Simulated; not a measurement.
# Bi2B3Tl4, a composed functional: a self-consistent calculation at fixed positions

Program: an electronic-structure code (development build), plane waves with its own PAW datasets. The cell is a crystal's, with a point defect. It was generated, and needn't be a real material.

## Input

Lengths are in Å, energies in eV and positions fractional. Keys for the starting density, mixing and convergence are left out.

```yaml
crystal:
  lattice:
    - [2.14735, 3.56701, 4.267851]
    - [3.910976, -6.821344, -0.056659]
    - [2.113351, 3.472808, -4.178205]
  atoms:
    - { symbol: Bi, position: [0.009027, 0.012781, 0.998889] }
    - { symbol: Bi, position: [0.511259, 0.502599, 0.531323] }
    - { symbol: B, position: [0.945577, 0.222941, 0.549471] }
    - { symbol: B, position: [0.484428, 0.755173, 0.048804] }
    - { symbol: B, position: [0.507827, 0.260197, 0.958888] }
    - { symbol: Tl, position: [0.134862, 0.404691, 0.100119] }
    - { symbol: Tl, position: [0.598705, 0.905516, 0.609756] }
    - { symbol: Tl, position: [0.364271, 0.092248, 0.366284] }
    - { symbol: Tl, position: [0.88405, 0.590349, 0.87201] }
kpoints:
  mp_grid: { grid: [3, 3, 4], shift: [0.0, 0.0, 0.0] }
magnetization:
  spin_polarized: false
scf:
  occupations: { method: fermi_dirac }
  lower_state_search: "off"
hamiltonian:
  pseudopotentials: { kind: paw }
  xc: { exchange: r2scan, correlation: pbesol }
basis:
  ecutwfc: 500
```

## Result

- Free energy: -71200.6323 eV per cell, -7911.1814 eV per atom (its zero depends on the PAW datasets)
- Energy extrapolated to zero smearing: -71200.5570 eV per cell
- Valence electrons: 91
- k-points at the start of the run: 19
- Spin: not polarised

Electrons near each atom are the smooth valence density's integral over a sphere (radii in Å: Bi 1.40, B 1.15, Tl 1.40). The spheres may overlap, only waves up to 11 Å⁻¹ are summed, and the values aren't ionic charges.

| Atom | Electrons |
|---|---|
| Bi 1 | 12.92 |
| Bi 2 | 12.92 |
| B 3 | 2.04 |
| B 4 | 2.04 |
| B 5 | 2.05 |
| Tl 6 | 11.32 |
| Tl 7 | 11.29 |
| Tl 8 | 11.35 |
| Tl 9 | 11.34 |

Long-wave Fourier components of the smooth valence density, as its integral over the cell times exp(-iG·r), in electrons:

| h k l | d, Å | Re | Im |
|---|---|---|---|
| 0 1 0 | 6.878 | 0.27 | -3.52 |
| 1 0 0 | 5.525 | -3.11 | -1.84 |
| 0 0 1 | 5.431 | 3.14 | 3.26 |
| 1 -1 0 | 5.410 | 14.0 | 1.66 |
| 0 1 -1 | 5.298 | 11.1 | 3.86 |
| 1 0 -1 | 4.222 | 52.2 | -2.62 |
| 1 -1 1 | 4.110 | 1.03 | -0.47 |
| 1 1 0 | 3.685 | -12.6 | -4.91 |
| 0 1 1 | 3.664 | -12.8 | -4.15 |
| 1 -1 -1 | 3.606 | 0.76 | -0.18 |
| 1 0 1 | 3.599 | 15.8 | -2.76 |
| 1 1 -1 | 3.591 | -0.79 | 1.27 |
| 1 -2 0 | 3.584 | 0.89 | 2.80 |
| 0 2 -1 | 3.544 | -0.95 | -1.94 |

This state isn't known to be the ground state.
